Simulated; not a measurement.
# Mo2S4, a composed functional: a self-consistent calculation at fixed positions

Program: an electronic-structure code (development build), plane waves with its own PAW datasets. The cell matches entry 9007660 of the Crystallography Open Database, at 0.961 times its volume per atom.

## Input

Lengths are in Å, energies in eV and positions fractional. Keys for the starting density, mixing and convergence are left out.

```yaml
crystal:
  lattice:
    - [3.11928137, 0.0, 0.0]
    - [-1.55964068, 2.70138055, 0.0]
    - [0.0, 0.0, 12.13273154]
  atoms:
    - { symbol: Mo, position: [0.33333, 0.66667, 0.25] }
    - { symbol: Mo, position: [0.66666, 0.33333, 0.75] }
    - { symbol: S, position: [0.33333, 0.66667, 0.6275] }
    - { symbol: S, position: [0.66666, 0.33333, 0.1275] }
    - { symbol: S, position: [0.33333, 0.66667, 0.8725] }
    - { symbol: S, position: [0.66667, 0.33334, 0.3725] }
kpoints:
  mp_grid: { grid: [7, 7, 2], shift: [0.0, 0.0, 0.0] }
magnetization:
  spin_polarized: false
scf:
  occupations: { method: fermi_dirac }
  lower_state_search: "off"
hamiltonian:
  pseudopotentials: { kind: paw }
  xc: { exchange: slater, correlation: lda }
basis:
  ecutwfc: 420
```

## Result

- Free energy: -13169.5748 eV per cell, -2194.9291 eV per atom (its zero depends on the PAW datasets)
- Energy extrapolated to zero smearing: -13169.5742 eV per cell
- Valence electrons: 52
- k-points at the start of the run: 16
- Spin: not polarised

Electrons near each atom are the smooth valence density's integral over a sphere (radii in Å: Mo 1.40, S 1.32). The spheres may overlap, only waves up to 11 Å⁻¹ are summed, and the values aren't ionic charges.

| Atom | Electrons |
|---|---|
| Mo 1 | 13.27 |
| Mo 2 | 13.27 |
| S 3 | 5.60 |
| S 4 | 5.60 |
| S 5 | 5.60 |
| S 6 | 5.60 |

Long-wave Fourier components of the smooth valence density, as its integral over the cell times exp(-iG·r), in electrons:

| h k l | d, Å | Re | Im |
|---|---|---|---|
| 0 0 2 | 6.066 | -24.3 | 0.00 |
| 0 0 4 | 3.033 | 5.16 | 0.00 |
| 0 1 0 | 2.701 | -11.2 | 0.00 |
| 1 0 0 | 2.701 | -11.2 | 0.00 |
| 1 -1 0 | 2.701 | -11.2 | 0.00 |
| 0 1 1 | 2.637 | 6.46 | 0.00 |
| 0 1 -1 | 2.637 | -6.46 | 0.00 |
| 1 0 1 | 2.637 | -6.46 | 0.00 |
| 1 0 -1 | 2.637 | 6.46 | 0.00 |
| 1 -1 1 | 2.637 | 6.46 | 0.00 |
| 1 -1 -1 | 2.637 | -6.46 | 0.00 |
| 0 1 2 | 2.468 | 6.20 | 0.00 |
| 0 1 -2 | 2.468 | 6.20 | 0.00 |
| 1 0 2 | 2.468 | 6.20 | 0.00 |

This state isn't known to be the ground state.
